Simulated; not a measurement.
# GdGa2Al3, r2SCAN: a self-consistent calculation at fixed positions

Program: an electronic-structure code (development build), plane waves with its own PAW datasets. The cell is a known structure type with other elements put in, at an estimated volume. It was generated, and needn't be a real material.

## Input

Lengths are in Å, energies in eV and positions fractional. Keys for the starting density, mixing and convergence are left out.

```yaml
crystal:
  lattice:
    - [5.494194, 0.0, 0.0]
    - [-2.747097, 4.758116, 0.0]
    - [0.0, 0.0, 4.273273]
  atoms:
    - { symbol: Gd, position: [0.0, 0.0, 0.0] }
    - { symbol: Ga, position: [0.3333, 0.6667, 0.0] }
    - { symbol: Ga, position: [0.6666, 0.3333, 0.0] }
    - { symbol: Al, position: [0.5, 0.0, 0.5] }
    - { symbol: Al, position: [0.5, 0.5, 0.5] }
    - { symbol: Al, position: [0.0, 0.5, 0.5] }
kpoints:
  mp_grid: { grid: [4, 4, 4], shift: [0.0, 0.0, 0.0] }
magnetization:
  spin_polarized: false
scf:
  occupations: { method: tetrahedron }
hamiltonian:
  pseudopotentials: { kind: paw }
  xc: r2scan
basis:
  ecutwfc: 500
```

## Result

- Free energy: -18541.8304 eV per cell, -3090.3051 eV per atom (its zero depends on the PAW datasets)
- Valence electrons: 53
- k-points at the start of the run: 36 (the crystal's symmetry wasn't imposed)
- Spin: not polarised

Electrons near each atom are the smooth valence density's integral over a sphere (radii in Å: Gd 1.40, Ga 1.40, Al 1.40). The spheres may overlap, only waves up to 11 Å⁻¹ are summed, and the values aren't ionic charges.

| Atom | Electrons |
|---|---|
| Gd 1 | 15.85 |
| Ga 2 | 12.28 |
| Ga 3 | 12.28 |
| Al 4 | 2.22 |
| Al 5 | 2.23 |
| Al 6 | 2.22 |

Long-wave Fourier components of the smooth valence density, as its integral over the cell times exp(-iG·r), in electrons:

| h k l | d, Å | Re | Im |
|---|---|---|---|
| 0 1 0 | 4.758 | 1.42 | 0.00 |
| 1 0 0 | 4.758 | 1.41 | 0.00 |
| 1 -1 0 | 4.758 | 1.42 | 0.00 |
| 0 0 1 | 4.273 | 30.6 | 0.00 |
| 0 1 1 | 3.179 | 2.29 | 0.00 |
| 0 1 -1 | 3.179 | 2.29 | 0.00 |
| 1 0 1 | 3.179 | 2.28 | 0.00 |
| 1 0 -1 | 3.179 | 2.28 | 0.00 |
| 1 -1 1 | 3.179 | 2.28 | 0.00 |
| 1 -1 -1 | 3.179 | 2.28 | 0.00 |
| 1 1 0 | 2.747 | 26.7 | 0.01 |
| 1 -2 0 | 2.747 | 26.7 | 0.01 |
| 2 -1 0 | 2.747 | 26.7 | 0.01 |
| 0 2 0 | 2.379 | 0.52 | 0.00 |

This state isn't known to be the ground state.
